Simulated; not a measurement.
# Os, a composed functional: a self-consistent calculation at fixed positions

Program: an electronic-structure code (development build), plane waves with its own PAW datasets. The cell matches entry 1534943 of the Crystallography Open Database, at 1.005 times its volume per atom.

## Input

Lengths are in Å, energies in eV and positions fractional. Keys for the starting density, mixing and convergence are left out.

```yaml
crystal:
  lattice:
    - [0.0, 1.94834922, 1.94834922]
    - [1.94834922, 0.0, 1.94834922]
    - [1.94834922, 1.94834922, 0.0]
  atoms:
    - { symbol: Os, position: [0.0, 0.0, 0.0] }
kpoints:
  mp_grid: { grid: [5, 5, 5], shift: [0, 0, 0] }
magnetization:
  spin_polarized: false
scf:
  occupations: { method: fermi_dirac }
hamiltonian:
  pseudopotentials: { kind: paw }
  xc:
    exchange: pbe
    correlation: pbe
    exx: { coeff: 0.193, omega: 0.163 }
basis:
  ecutwfc: 420
```

## Result

The hybrid ran on the mesh above. Its free energy and density were then corrected to a 8×8×8 mesh, by adding the change that a PBE run showed between the two meshes.

- Free energy: -11385.3587 eV per cell, -11385.3587 eV per atom (its zero depends on the PAW datasets)
- Valence electrons: 16
- k-points at the start of the run: 10
- Spin: not polarised

Electrons near each atom are the smooth valence density's integral over a sphere (radii in Å: Os 1.40). The spheres may overlap, only waves up to 11 Å⁻¹ are summed, and the values aren't ionic charges.

| Atom | Electrons |
|---|---|
| Os 1 | 15.00 |

Long-wave Fourier components of the smooth valence density, as its integral over the cell times exp(-iG·r), in electrons:

| h k l | d, Å | Re | Im |
|---|---|---|---|
| 1 1 1 | 2.250 | 6.17 | 0.00 |
| 0 0 1 | 2.250 | 6.17 | 0.00 |
| 0 1 0 | 2.250 | 6.17 | 0.00 |
| 1 0 0 | 2.250 | 6.17 | 0.00 |
| 0 1 1 | 1.948 | 4.78 | 0.00 |
| 1 0 1 | 1.948 | 4.78 | 0.00 |
| 1 1 0 | 1.948 | 4.78 | 0.00 |
| 1 1 2 | 1.378 | 1.97 | 0.00 |
| 1 2 1 | 1.378 | 1.97 | 0.00 |
| 1 -1 0 | 1.378 | 1.97 | 0.00 |
| 2 1 1 | 1.378 | 1.97 | 0.00 |
| 0 1 -1 | 1.378 | 1.97 | 0.00 |
| 1 0 -1 | 1.378 | 1.97 | 0.00 |
| 0 1 2 | 1.175 | 0.96 | 0.00 |

This state isn't known to be the ground state.
